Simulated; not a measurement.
# Ba3In2Br2O5, PBE: a self-consistent calculation at fixed positions

Program: an electronic-structure code (development build), plane waves with its own PAW datasets. The cell matches entry 2002540 of the Crystallography Open Database, at 1.032 times its volume per atom.

## Input

Lengths are in Å, energies in eV and positions fractional. Keys for the starting density, mixing and convergence are left out.

```yaml
crystal:
  lattice:
    - [0.0, 4.298817, 0.0]
    - [4.298817, 0.0, 0.0]
    - [2.149409, 2.149409, -13.061955]
  atoms:
    - { symbol: Ba, position: [0.5, 0.5, 0.0] }
    - { symbol: Ba, position: [0.3448, 0.3448, 0.3104] }
    - { symbol: Ba, position: [0.6552, 0.6552, 0.6896] }
    - { symbol: In, position: [0.0794, 0.0794, 0.8412] }
    - { symbol: In, position: [0.9206, 0.9206, 0.1588] }
    - { symbol: Br, position: [0.2048, 0.2048, 0.5904] }
    - { symbol: Br, position: [0.7952, 0.7952, 0.4096] }
    - { symbol: O, position: [0.5896, 0.0896, 0.8208] }
    - { symbol: O, position: [0.0896, 0.5896, 0.8208] }
    - { symbol: O, position: [0.4104, 0.9104, 0.1792] }
    - { symbol: O, position: [0.9104, 0.4104, 0.1792] }
    - { symbol: O, position: [0.0, 0.0, 0.0] }
kpoints:
  mp_grid: { grid: [4, 4, 2], shift: [0.5, 0.5, 0.5] }
magnetization:
  spin_polarized: false
scf:
  occupations: { method: gaussian, width: 0.0378 }
  lower_state_search: "off"
hamiltonian:
  pseudopotentials: { kind: paw }
  xc: pbe
basis:
  ecutwfc: 420
```

## Result

- Free energy: -37460.8489 eV per cell, -3121.7374 eV per atom (its zero depends on the PAW datasets)
- Energy extrapolated to zero smearing: -37460.8489 eV per cell
- Valence electrons: 100
- k-points at the start of the run: 10
- Spin: not polarised

Electrons near each atom are the smooth valence density's integral over a sphere (radii in Å: Ba 1.40, In 1.40, Br 1.40, O 0.95). The spheres may overlap, only waves up to 11 Å⁻¹ are summed, and the values aren't ionic charges.

| Atom | Electrons |
|---|---|
| Ba 1 | 7.31 |
| Ba 2 | 7.40 |
| Ba 3 | 7.40 |
| In 4 | 11.64 |
| In 5 | 11.64 |
| Br 6 | 6.13 |
| Br 7 | 6.13 |
| O 8 | 5.63 |
| O 9 | 5.63 |
| O 10 | 5.63 |
| O 11 | 5.63 |
| O 12 | 5.67 |

Long-wave Fourier components of the smooth valence density, as its integral over the cell times exp(-iG·r), in electrons:

| h k l | d, Å | Re | Im |
|---|---|---|---|
| 0 0 1 | 13.062 | 20.9 | 0.00 |
| 0 0 2 | 6.531 | -16.6 | 0.00 |
| 0 0 3 | 4.354 | -17.3 | 0.00 |
| 0 1 0 | 4.242 | 12.7 | 0.00 |
| 1 0 0 | 4.242 | 12.7 | 0.00 |
| 0 1 1 | 4.242 | 12.7 | 0.00 |
| 1 0 1 | 4.242 | 12.7 | 0.00 |
| 0 1 2 | 3.855 | 5.07 | 0.00 |
| 0 1 -1 | 3.855 | 5.07 | 0.00 |
| 1 0 2 | 3.855 | 5.07 | 0.00 |
| 1 0 -1 | 3.855 | 5.07 | 0.00 |
| 0 1 -2 | 3.320 | -6.63 | 0.00 |
| 1 0 -2 | 3.320 | -6.63 | 0.00 |
| 0 1 3 | 3.320 | -6.63 | 0.00 |

This state isn't known to be the ground state.
